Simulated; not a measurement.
# SiAs2Ni2O8, a composed functional: a self-consistent calculation at fixed positions

Program: an electronic-structure code (development build), plane waves with its own PAW datasets. The cell is a known structure type with other elements put in, then strained and with its atoms displaced. It was generated, and needn't be a real material.

## Input

Lengths are in Å, energies in eV and positions fractional. Keys for the starting density, mixing and convergence are left out.

```yaml
crystal:
  lattice:
    - [4.720118, 0.020003, 0.005723]
    - [-2.342735, 4.060979, -0.003796]
    - [-2.345177, 1.345274, 7.505666]
  atoms:
    - { symbol: Si, position: [0.014027, 0.032914, 0.000719] }
    - { symbol: As, position: [0.424297, 0.578728, 0.276385] }
    - { symbol: As, position: [0.56443, 0.422622, 0.711474] }
    - { symbol: Ni, position: [0.166188, 0.846988, 0.505688] }
    - { symbol: Ni, position: [0.867984, 0.168223, 0.502981] }
    - { symbol: O, position: [0.345868, 0.629081, 0.060649] }
    - { symbol: O, position: [0.65144, 0.366015, 0.936352] }
    - { symbol: O, position: [0.460688, 0.214742, 0.336237] }
    - { symbol: O, position: [0.775919, 0.896878, 0.340926] }
    - { symbol: O, position: [0.104193, 0.550431, 0.332172] }
    - { symbol: O, position: [0.549588, 0.783992, 0.660757] }
    - { symbol: O, position: [0.211491, 0.121186, 0.656327] }
    - { symbol: O, position: [0.904156, 0.444138, 0.666484] }
kpoints:
  mp_grid: { grid: [5, 5, 3], shift: [0.5, 0.5, 0.0] }
magnetization:
  spin_polarized: false
scf:
  occupations: { method: fermi_dirac }
  lower_state_search: "off"
hamiltonian:
  pseudopotentials: { kind: paw }
  xc: { exchange: { rpbe: 0.83, slater: 0.17 }, correlation: pbesol }
basis:
  ecutwfc: 420
```

## Result

- Free energy: -26513.6673 eV per cell, -2039.5129 eV per atom (its zero depends on the PAW datasets)
- Energy extrapolated to zero smearing: -26513.4977 eV per cell
- Valence electrons: 118
- k-points at the start of the run: 38
- Spin: not polarised

Electrons near each atom are the smooth valence density's integral over a sphere (radii in Å: Si 1.40, As 1.40, Ni 1.38, O 0.95). The spheres may overlap, only waves up to 11 Å⁻¹ are summed, and the values aren't ionic charges.

| Atom | Electrons |
|---|---|
| Si 1 | 2.31 |
| As 2 | 17.44 |
| As 3 | 17.38 |
| Ni 4 | 18.28 |
| Ni 5 | 18.65 |
| O 6 | 5.77 |
| O 7 | 5.68 |
| O 8 | 5.77 |
| O 9 | 5.87 |
| O 10 | 5.87 |
| O 11 | 5.85 |
| O 12 | 6.00 |
| O 13 | 5.80 |

Long-wave Fourier components of the smooth valence density, as its integral over the cell times exp(-iG·r), in electrons:

| h k l | d, Å | Re | Im |
|---|---|---|---|
| 0 0 1 | 7.509 | -43.7 | 0.64 |
| 1 0 0 | 4.034 | -6.68 | -2.65 |
| 0 1 0 | 4.006 | -9.17 | -1.67 |
| 1 -1 -1 | 4.002 | -13.1 | -1.43 |
| 1 0 -1 | 3.849 | -5.92 | 0.67 |
| 1 -1 0 | 3.829 | 0.61 | 2.50 |
| 0 1 1 | 3.828 | -4.51 | 1.26 |
| 0 0 2 | 3.754 | 4.30 | -3.19 |
| 1 0 1 | 3.317 | -27.5 | 2.07 |
| 0 1 -1 | 3.300 | -28.6 | 0.84 |
| 1 -1 -2 | 3.294 | -20.9 | 0.85 |
| 1 0 -2 | 3.029 | 32.6 | -1.15 |
| 1 -1 1 | 3.023 | 24.9 | 0.27 |
| 0 1 2 | 3.020 | 28.8 | -0.25 |

This state isn't known to be the ground state.
